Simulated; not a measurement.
# Pd9Y3, r2SCAN: a self-consistent calculation at fixed positions

Program: an electronic-structure code (development build), plane waves with its own PAW datasets. The cell is a slab in vacuum. It was generated, and needn't be a real material.

## Input

Lengths are in Å, energies in eV and positions fractional. Keys for the starting density, mixing and convergence are left out.

```yaml
crystal:
  lattice:
    - [4.014219, 0.0, 0.0]
    - [-0.009032, 4.072926, 0.0]
    - [0.0, 0.0, 26.9944336]
  atoms:
    - { symbol: Pd, position: [0.509919, 0.49161, 0.31487973] }
    - { symbol: Pd, position: [0.498957, 0.494277, 0.45665741] }
    - { symbol: Pd, position: [0.520489, 0.482172, 0.61041163] }
    - { symbol: Pd, position: [0.997813, 0.518883, 0.38797393] }
    - { symbol: Pd, position: [0.02531, 0.491459, 0.5389236] }
    - { symbol: Pd, position: [0.027853, 0.531209, 0.68512027] }
    - { symbol: Pd, position: [0.522936, 0.960582, 0.39038399] }
    - { symbol: Pd, position: [0.548772, 0.983997, 0.53648453] }
    - { symbol: Pd, position: [0.501623, 0.008089, 0.67989902] }
    - { symbol: "Y", position: [0.010261, 0.01083, 0.31672292] }
    - { symbol: "Y", position: [0.004907, 0.964459, 0.46667226] }
    - { symbol: "Y", position: [0.011329, 0.015237, 0.61162412] }
kpoints:
  mp_grid: { grid: [5, 5, 1], shift: [0.5, 0.0, 0.0] }
magnetization:
  spin_polarized: false
scf:
  occupations: { method: gaussian, width: 0.0128 }
  lower_state_search: "off"
hamiltonian:
  pseudopotentials: { kind: paw }
  xc: r2scan
efield:
  axis: 3
  dipole_correction: true
basis:
  ecutwfc: 500
```

## Result

- Free energy: -74457.2401 eV per cell, -6204.7700 eV per atom (its zero depends on the PAW datasets)
- Energy extrapolated to zero smearing: -74457.2393 eV per cell
- Valence electrons: 195
- k-points at the start of the run: 13
- Spin: not polarised

Electrons near each atom are the smooth valence density's integral over a sphere (radii in Å: Pd 1.40, Y 1.40). The spheres may overlap, only waves up to 11 Å⁻¹ are summed, and the values aren't ionic charges.

| Atom | Electrons |
|---|---|
| Pd 1 | 17.38 |
| Pd 2 | 17.49 |
| Pd 3 | 17.49 |
| Pd 4 | 17.52 |
| Pd 5 | 17.48 |
| Pd 6 | 17.24 |
| Pd 7 | 17.53 |
| Pd 8 | 17.48 |
| Pd 9 | 17.33 |
| Y 10 | 8.96 |
| Y 11 | 9.14 |
| Y 12 | 9.17 |

Long-wave Fourier components of the smooth valence density, as its integral over the cell times exp(-iG·r), in electrons:

| h k l | d, Å | Re | Im |
|---|---|---|---|
| 0 0 1 | 26.994 | -138 | 3.10 |
| 0 0 2 | 13.497 | 24.8 | -1.46 |
| 0 0 3 | 8.998 | 42.8 | -3.43 |
| 0 0 4 | 6.749 | -28.0 | 4.28 |
| 0 0 5 | 5.399 | -14.8 | 3.76 |
| 0 0 6 | 4.499 | 21.3 | -16.0 |
| 0 1 0 | 4.073 | -21.7 | 5.40 |
| 0 1 1 | 4.027 | 16.5 | 0.63 |
| 0 1 -1 | 4.027 | 12.9 | -8.97 |
| 1 0 0 | 4.014 | -20.9 | 3.38 |
| 1 0 1 | 3.970 | 17.5 | 0.98 |
| 1 0 -1 | 3.970 | 12.3 | -8.25 |
| 0 1 2 | 3.899 | -5.97 | -1.95 |
| 0 1 -2 | 3.899 | 3.85 | 4.93 |

This state isn't known to be the ground state.
